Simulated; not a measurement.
# Li2MnO2, a composed functional: a self-consistent calculation at fixed positions

Program: an electronic-structure code (development build), plane waves with its own PAW datasets. The cell matches entry 1513959 of the Crystallography Open Database, at 1.043 times its volume per atom.

## Input

Lengths are in Å, energies in eV and positions fractional. Keys for the starting density, mixing and convergence are left out.

```yaml
crystal:
  lattice:
    - [3.2398307, 0.0, 0.0]
    - [-1.61991535, 2.80577451, 0.0]
    - [0.0, 0.0, 5.37740914]
  atoms:
    - { symbol: Li, position: [0.6667, 0.3333, 0.391] }
    - { symbol: Li, position: [0.3333, 0.6667, 0.609] }
    - { symbol: Mn, position: [0.0, 0.0, 0.0] }
    - { symbol: O, position: [0.3333, 0.6667, 0.249] }
    - { symbol: O, position: [0.6667, 0.3333, 0.751] }
kpoints:
  mp_grid: { grid: [6, 6, 4], shift: [0.0, 0.0, 0.5] }
magnetization:
  spin_polarized: false
scf:
  occupations: { method: fermi_dirac, width: 0.0441 }
  lower_state_search: "off"
hamiltonian:
  pseudopotentials: { kind: paw }
  xc:
    exchange: { pbe: { weight: 1.0, kappa: 1.099, mu: 0.1278 } }
    correlation: pbesol
basis:
  ecutwfc: 420
```

## Result

- Free energy: -5401.1650 eV per cell, -1080.2330 eV per atom (its zero depends on the PAW datasets)
- Energy extrapolated to zero smearing: -5401.1423 eV per cell
- Valence electrons: 33
- k-points at the start of the run: 42
- Spin: not polarised

Electrons near each atom are the smooth valence density's integral over a sphere (radii in Å: Li 1.40, Mn 1.40, O 0.95). The spheres may overlap, only waves up to 11 Å⁻¹ are summed, and the values aren't ionic charges.

| Atom | Electrons |
|---|---|
| Li 1 | 3.69 |
| Li 2 | 3.69 |
| Mn 3 | 14.11 |
| O 4 | 5.59 |
| O 5 | 5.59 |

Long-wave Fourier components of the smooth valence density, as its integral over the cell times exp(-iG·r), in electrons:

| h k l | d, Å | Re | Im |
|---|---|---|---|
| 0 0 1 | 5.377 | 9.40 | 0.00 |
| 1 -1 0 | 2.806 | 3.82 | 0.00 |
| 0 1 0 | 2.806 | 3.83 | 0.00 |
| 1 0 0 | 2.806 | 3.83 | 0.00 |
| 0 0 2 | 2.689 | 2.02 | 0.00 |
| 1 -1 1 | 2.487 | 15.3 | 0.00 |
| 1 -1 -1 | 2.487 | 5.66 | 0.00 |
| 0 1 1 | 2.487 | 15.3 | 0.00 |
| 0 1 -1 | 2.487 | 5.66 | 0.00 |
| 1 0 1 | 2.487 | 5.66 | 0.00 |
| 1 0 -1 | 2.487 | 15.3 | 0.00 |
| 1 -1 2 | 1.941 | 12.3 | 0.00 |
| 1 -1 -2 | 1.941 | 7.37 | 0.00 |
| 1 0 2 | 1.941 | 7.37 | 0.00 |

This state isn't known to be the ground state.
